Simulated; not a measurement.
# PtCoF6, PBE: a self-consistent calculation at fixed positions

Program: an electronic-structure code (development build), plane waves with its own PAW datasets. The cell is strained, with displaced atoms. It was generated, and needn't be a real material.

## Input

Lengths are in Å, energies in eV and positions fractional. Keys for the starting density, mixing and convergence are left out.

```yaml
crystal:
  lattice:
    - [4.82641, -0.010045, 0.039675]
    - [-2.421904, 4.114277, -0.073587]
    - [0.042327, -2.796641, 4.560424]
  atoms:
    - { symbol: Pt, position: [0.963419, 0.983983, 0.992443] }
    - { symbol: Co, position: [0.508352, 0.981444, 0.489245] }
    - { symbol: F, position: [0.216072, 0.842873, 0.758936] }
    - { symbol: F, position: [0.898696, 0.099517, 0.696425] }
    - { symbol: F, position: [0.689704, 0.560395, 0.787885] }
    - { symbol: F, position: [0.754615, 0.055921, 0.222859] }
    - { symbol: F, position: [0.11152, 0.881543, 0.200475] }
    - { symbol: F, position: [0.34651, 0.467927, 0.217845] }
kpoints:
  mp_grid: { grid: [5, 5, 4], shift: [0.5, 0.5, 0.5] }
magnetization:
  spin_polarized: true
scf:
  occupations: { method: gaussian, width: 0.221 }
hamiltonian:
  pseudopotentials: { kind: paw }
  xc: pbe
basis:
  ecutwfc: 420
```

## Result

- Free energy: -22484.3809 eV per cell, -2810.5476 eV per atom (its zero depends on the PAW datasets)
- Energy extrapolated to zero smearing: -22484.3650 eV per cell
- Valence electrons: 77
- k-points at the start of the run: 50
- Spin: collinear
- Total spin moment of the cell: about 3.0 μB

Electrons near each atom are the smooth valence density's integral over a sphere (radii in Å: Pt 1.40, Co 1.39, F 0.96). The spheres may overlap, only waves up to 11 Å⁻¹ are summed, and the values aren't ionic charges. The spin moments are the program's own, from other spheres that don't overlap.

| Atom | Electrons | Spin moment, μB |
|---|---|---|
| Pt 1 | 21.19 | 0.06 |
| Co 2 | 16.93 | 2.36 |
| F 3 | 6.81 | 0.04 |
| F 4 | 6.77 | 0.06 |
| F 5 | 7.39 | 0.04 |
| F 6 | 7.19 | 0.04 |
| F 7 | 6.95 | 0.01 |
| F 8 | 6.89 | 0.07 |

Long-wave Fourier components of the smooth valence density, as the integral over the cell of the density times exp(-iG·r), in electrons:

| h k l | d, Å | Re | Im |
|---|---|---|---|
| 0 0 1 | 4.523 | 3.40 | -0.30 |
| 1 0 0 | 3.973 | 4.02 | 4.05 |
| 0 1 -1 | 3.960 | 0.60 | 4.08 |
| 1 -1 0 | 3.955 | 4.09 | 5.01 |
| 1 -1 1 | 3.595 | 33.1 | -3.91 |
| 1 0 -1 | 3.541 | 29.1 | -3.24 |
| 0 1 0 | 3.475 | 31.5 | 7.08 |
| 0 1 -2 | 2.649 | 18.6 | 2.30 |
| 1 0 1 | 2.629 | 14.9 | 3.66 |
| 1 -1 -1 | 2.597 | 15.2 | -3.29 |
| 2 -1 0 | 2.413 | 8.71 | 1.81 |
| 1 -2 1 | 2.386 | 6.62 | -4.49 |
| 1 1 -1 | 2.378 | 4.80 | 1.91 |
| 1 -1 2 | 2.303 | -1.14 | 0.76 |

This state isn't known to be the ground state.
